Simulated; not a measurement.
# Bi2Te2S, r2SCAN: a self-consistent calculation at fixed positions

Program: an electronic-structure code (development build), plane waves with its own PAW datasets. The cell matches entry 9008043 of the Crystallography Open Database, at 0.984 times its volume per atom.

## Input

Lengths are in Å, energies in eV and positions fractional. Keys for the starting density, mixing and convergence are left out.

```yaml
crystal:
  lattice:
    - [10.27368116, 0.0, 0.0]
    - [9.37303836, 4.20651052, 0.0]
    - [9.37303836, 2.0068388, 3.69693394]
  atoms:
    - { symbol: Bi, position: [0.392, 0.392, 0.392] }
    - { symbol: Bi, position: [0.608, 0.608, 0.608] }
    - { symbol: Te, position: [0.788, 0.788, 0.788] }
    - { symbol: Te, position: [0.212, 0.212, 0.212] }
    - { symbol: S, position: [0.0, 0.0, 0.0] }
kpoints:
  mp_grid: { grid: [5, 5, 5], shift: [0.5, 0.5, 0.5] }
magnetization:
  spin_polarized: false
scf:
  occupations: { method: methfessel_paxton, width: 0.0269 }
  lower_state_search: "off"
hamiltonian:
  pseudopotentials: { kind: paw }
  xc: r2scan
basis:
  ecutwfc: 500
```

## Result

- Free energy: -39719.0877 eV per cell, -7943.8175 eV per atom (its zero depends on the PAW datasets)
- Energy extrapolated to zero smearing: -39719.0877 eV per cell
- Valence electrons: 68
- k-points at the start of the run: 19
- Spin: not polarised

Electrons near each atom are the smooth valence density's integral over a sphere (radii in Å: Bi 1.40, Te 1.40, S 1.32). The spheres may overlap, only waves up to 11 Å⁻¹ are summed, and the values aren't ionic charges.

| Atom | Electrons |
|---|---|
| Bi 1 | 12.61 |
| Bi 2 | 12.61 |
| Te 3 | 14.03 |
| Te 4 | 14.03 |
| S 5 | 5.21 |

Long-wave Fourier components of the smooth valence density, as its integral over the cell times exp(-iG·r), in electrons:

| h k l | d, Å | Re | Im |
|---|---|---|---|
| 1 1 1 | 9.969 | -1.77 | 0.00 |
| 2 2 2 | 4.984 | -12.7 | 0.00 |
| 0 0 1 | 3.697 | -6.03 | 0.00 |
| 1 0 0 | 3.697 | -6.03 | 0.00 |
| 0 1 0 | 3.697 | -6.03 | 0.00 |
| 0 1 1 | 3.615 | -11.8 | 0.00 |
| 1 1 0 | 3.615 | -11.8 | 0.00 |
| 1 0 1 | 3.615 | -11.8 | 0.00 |
| 2 1 1 | 3.334 | -0.84 | 0.00 |
| 1 1 2 | 3.334 | -0.84 | 0.00 |
| 1 2 1 | 3.334 | -0.84 | 0.00 |
| 3 3 3 | 3.323 | 3.21 | 0.00 |
| 2 2 1 | 3.162 | 37.1 | 0.00 |
| 2 1 2 | 3.162 | 37.1 | 0.00 |

This state isn't known to be the ground state.
